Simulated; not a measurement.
# Br6K2Te, PBE: a self-consistent calculation at fixed positions

Program: an electronic-structure code (development build), plane waves with its own PAW datasets. The cell is a crystal's, with a point defect. It was generated, and needn't be a real material. It carries a charge of -1 e.

## Input

Lengths are in Å, energies in eV and positions fractional. Keys for the starting density, mixing and convergence are left out.

```yaml
crystal:
  lattice:
    - [0.08698, 5.639402, 5.32716]
    - [5.507905, -0.008815, 5.422955]
    - [5.475633, 5.702925, 0.023457]
  atoms:
    - { symbol: Br, position: [0.296274, 0.248706, 0.226823] }
    - { symbol: K, position: [0.729195, 0.769546, 0.758702] }
    - { symbol: Te, position: [0.012179, 0.030542, 0.980575] }
    - { symbol: Br, position: [0.738127, 0.223468, 0.289992] }
    - { symbol: Br, position: [0.231463, 0.747387, 0.262594] }
    - { symbol: Br, position: [0.271574, 0.76, 0.704231] }
    - { symbol: K, position: [0.753386, 0.209502, 0.793795] }
    - { symbol: Br, position: [0.294876, 0.210275, 0.732074] }
    - { symbol: Br, position: [0.764868, 0.76679, 0.245598] }
kpoints:
  mp_grid: { grid: [3, 3, 3], shift: [0.5, 0.5, 0.0] }
magnetization:
  spin_polarized: false
scf:
  occupations: { method: gaussian, width: 0.0952 }
  lower_state_search: "off"
hamiltonian:
  pseudopotentials: { kind: paw }
  xc: pbe
total_charge: -1
basis:
  ecutwfc: 420
```

## Result

- Free energy: -26755.5832 eV per cell, -2972.8426 eV per atom (its zero depends on the PAW datasets)
- Energy extrapolated to zero smearing: -26755.5701 eV per cell
- Valence electrons: 77
- k-points at the start of the run: 14
- Spin: not polarised

Electrons near each atom are the smooth valence density's integral over a sphere (radii in Å: Br 1.40, K 1.40, Te 1.40). The spheres may overlap, only waves up to 11 Å⁻¹ are summed, and the values aren't ionic charges.

| Atom | Electrons |
|---|---|
| Br 1 | 6.05 |
| K 2 | 7.78 |
| Te 3 | 14.06 |
| Br 4 | 6.03 |
| Br 5 | 6.01 |
| Br 6 | 6.00 |
| K 7 | 7.97 |
| Br 8 | 6.12 |
| Br 9 | 6.06 |

Long-wave Fourier components of the smooth valence density, as the integral over the cell of the density times exp(-iG·r), in electrons:

| h k l | d, Å | Re | Im |
|---|---|---|---|
| 0 1 0 | 6.395 | 19.7 | -2.33 |
| 1 1 1 | 6.381 | 15.6 | -1.74 |
| 0 0 1 | 6.340 | 13.0 | 4.15 |
| 1 0 0 | 6.245 | 9.54 | 2.28 |
| 1 0 1 | 5.675 | 9.90 | 1.36 |
| 0 1 1 | 5.447 | 12.7 | -0.28 |
| 1 1 0 | 5.362 | 12.2 | 1.91 |
| 1 1 2 | 3.950 | 11.8 | 1.07 |
| 0 1 -1 | 3.924 | 10.9 | -7.88 |
| 1 -1 0 | 3.910 | 10.4 | 1.54 |
| 2 1 1 | 3.872 | 10.8 | -1.98 |
| 1 2 1 | 3.864 | 14.7 | -4.68 |
| 1 0 -1 | 3.780 | 14.7 | 1.84 |
| 1 0 2 | 3.406 | 4.50 | -1.25 |

This state isn't known to be the ground state.
